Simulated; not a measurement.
# PbHf, RPBE: a self-consistent calculation at fixed positions

Program: an electronic-structure code (development build), plane waves with its own PAW datasets. The cell is a known structure type with other elements put in, at an estimated volume. It was generated, and needn't be a real material.

## Input

Lengths are in Å, energies in eV and positions fractional. Keys for the starting density, mixing and convergence are left out.

```yaml
crystal:
  lattice:
    - [3.763727, 0.0, 0.0]
    - [0.0, 3.763727, 0.0]
    - [0.0, 0.0, 3.808365]
  atoms:
    - { symbol: Pb, position: [0.0, 0.0, 0.0] }
    - { symbol: Hf, position: [0.5, 0.5, 0.5] }
kpoints:
  mp_grid: { grid: [5, 5, 5], shift: [0.0, 0.0, 0.0] }
magnetization:
  spin_polarized: false
scf:
  occupations: { method: fermi_dirac }
  lower_state_search: "off"
hamiltonian:
  pseudopotentials: { kind: paw }
  xc: rpbe
basis:
  ecutwfc: 420
```

## Result

- Free energy: -27654.8477 eV per cell, -13827.4238 eV per atom (its zero depends on the PAW datasets)
- Energy extrapolated to zero smearing: -27654.8034 eV per cell
- Valence electrons: 40
- k-points at the start of the run: 18
- Spin: not polarised

Electrons near each atom are the smooth valence density's integral over a sphere (radii in Å: Pb 1.40, Hf 1.40). The spheres may overlap, only waves up to 11 Å⁻¹ are summed, and the values aren't ionic charges.

| Atom | Electrons |
|---|---|
| Pb 1 | 12.09 |
| Hf 2 | 23.68 |

Long-wave Fourier components of the smooth valence density, as its integral over the cell times exp(-iG·r), in electrons:

| h k l | d, Å | Re | Im |
|---|---|---|---|
| 0 0 1 | 3.808 | -10.5 | 0.00 |
| 0 1 0 | 3.764 | -10.5 | 0.00 |
| 1 0 0 | 3.764 | -10.5 | 0.00 |
| 0 1 1 | 2.677 | 22.5 | 0.00 |
| 0 1 -1 | 2.677 | 22.5 | 0.00 |
| 1 0 1 | 2.677 | 22.5 | 0.00 |
| 1 0 -1 | 2.677 | 22.5 | 0.00 |
| 1 1 0 | 2.661 | 22.4 | 0.00 |
| 1 -1 0 | 2.661 | 22.4 | 0.00 |
| 1 1 1 | 2.182 | -8.43 | 0.00 |
| 1 1 -1 | 2.182 | -8.43 | 0.00 |
| 1 -1 1 | 2.182 | -8.43 | 0.00 |
| 1 -1 -1 | 2.182 | -8.43 | 0.00 |
| 0 0 2 | 1.904 | 15.4 | 0.00 |

This state isn't known to be the ground state.
